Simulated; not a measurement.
# LiAl2O6Br, r2SCAN: a self-consistent calculation at fixed positions

Program: an electronic-structure code (development build), plane waves with its own PAW datasets. The cell is a known structure type with other elements put in, at an estimated volume, with no exact symmetry. It was generated, and needn't be a real material.

## Input

Lengths are in Å, energies in eV and positions fractional. Keys for the starting density, mixing and convergence are left out.

```yaml
crystal:
  lattice:
    - [5.00569585, 0.0753719, -0.02189805]
    - [-2.43757469, 4.50469733, -0.04789023]
    - [-0.03072894, -0.09534001, 7.28869388]
  atoms:
    - { symbol: Li, position: [0.013882, 0.03292, 0.988392] }
    - { symbol: Al, position: [0.338646, 0.696611, 0.022943] }
    - { symbol: Al, position: [0.68772, 0.35644, 0.006597] }
    - { symbol: O, position: [0.988217, 0.63659, 0.132966] }
    - { symbol: O, position: [0.377463, 0.354102, 0.157743] }
    - { symbol: O, position: [0.673592, 0.029687, 0.13958] }
    - { symbol: O, position: [0.348254, 0.012407, 0.85348] }
    - { symbol: O, position: [0.628342, 0.669358, 0.848195] }
    - { symbol: O, position: [0.033778, 0.371222, 0.890058] }
    - { symbol: Br, position: [0.983601, 0.033743, 0.501402] }
kpoints:
  mp_grid: { grid: [4, 4, 3], shift: [0.0, 0.0, 0.0] }
magnetization:
  spin_polarized: false
scf:
  occupations: { method: gaussian, width: 0.017 }
  lower_state_search: "off"
hamiltonian:
  pseudopotentials: { kind: paw }
  xc: r2scan
basis:
  ecutwfc: 500
```

## Result

- Free energy: -7483.4242 eV per cell, -748.3424 eV per atom (its zero depends on the PAW datasets)
- Energy extrapolated to zero smearing: -7483.4226 eV per cell
- Valence electrons: 52
- k-points at the start of the run: 26
- Spin: not polarised

Electrons near each atom are the smooth valence density's integral over a sphere (radii in Å: Li 1.40, Al 1.40, O 0.95, Br 1.40). The spheres may overlap, only waves up to 11 Å⁻¹ are summed, and the values aren't ionic charges.

| Atom | Electrons |
|---|---|
| Li 1 | 3.72 |
| Al 2 | 3.32 |
| Al 3 | 3.60 |
| O 4 | 5.65 |
| O 5 | 5.48 |
| O 6 | 5.55 |
| O 7 | 5.45 |
| O 8 | 5.44 |
| O 9 | 5.57 |
| Br 10 | 5.57 |

Long-wave Fourier components of the smooth valence density, as its integral over the cell times exp(-iG·r), in electrons:

| h k l | d, Å | Re | Im |
|---|---|---|---|
| 0 0 1 | 7.287 | 22.8 | -0.72 |
| 0 1 0 | 4.540 | 2.99 | -2.02 |
| 1 0 0 | 4.438 | 3.14 | 0.16 |
| 1 -1 0 | 4.329 | 3.46 | 1.94 |
| 0 1 -1 | 3.899 | -2.36 | -1.46 |
| 1 0 -1 | 3.824 | -4.28 | 0.19 |
| 0 1 1 | 3.809 | -6.38 | 1.02 |
| 1 0 1 | 3.757 | -0.78 | -1.20 |
| 1 -1 1 | 3.731 | -5.39 | 0.80 |
| 1 -1 -1 | 3.713 | -3.56 | -1.11 |
| 0 0 2 | 3.643 | 1.99 | -0.18 |
| 0 1 -2 | 2.878 | 4.23 | -1.99 |
| 1 0 -2 | 2.844 | 4.84 | 0.59 |
| 0 1 2 | 2.806 | 2.64 | -0.82 |

This state isn't known to be the ground state.
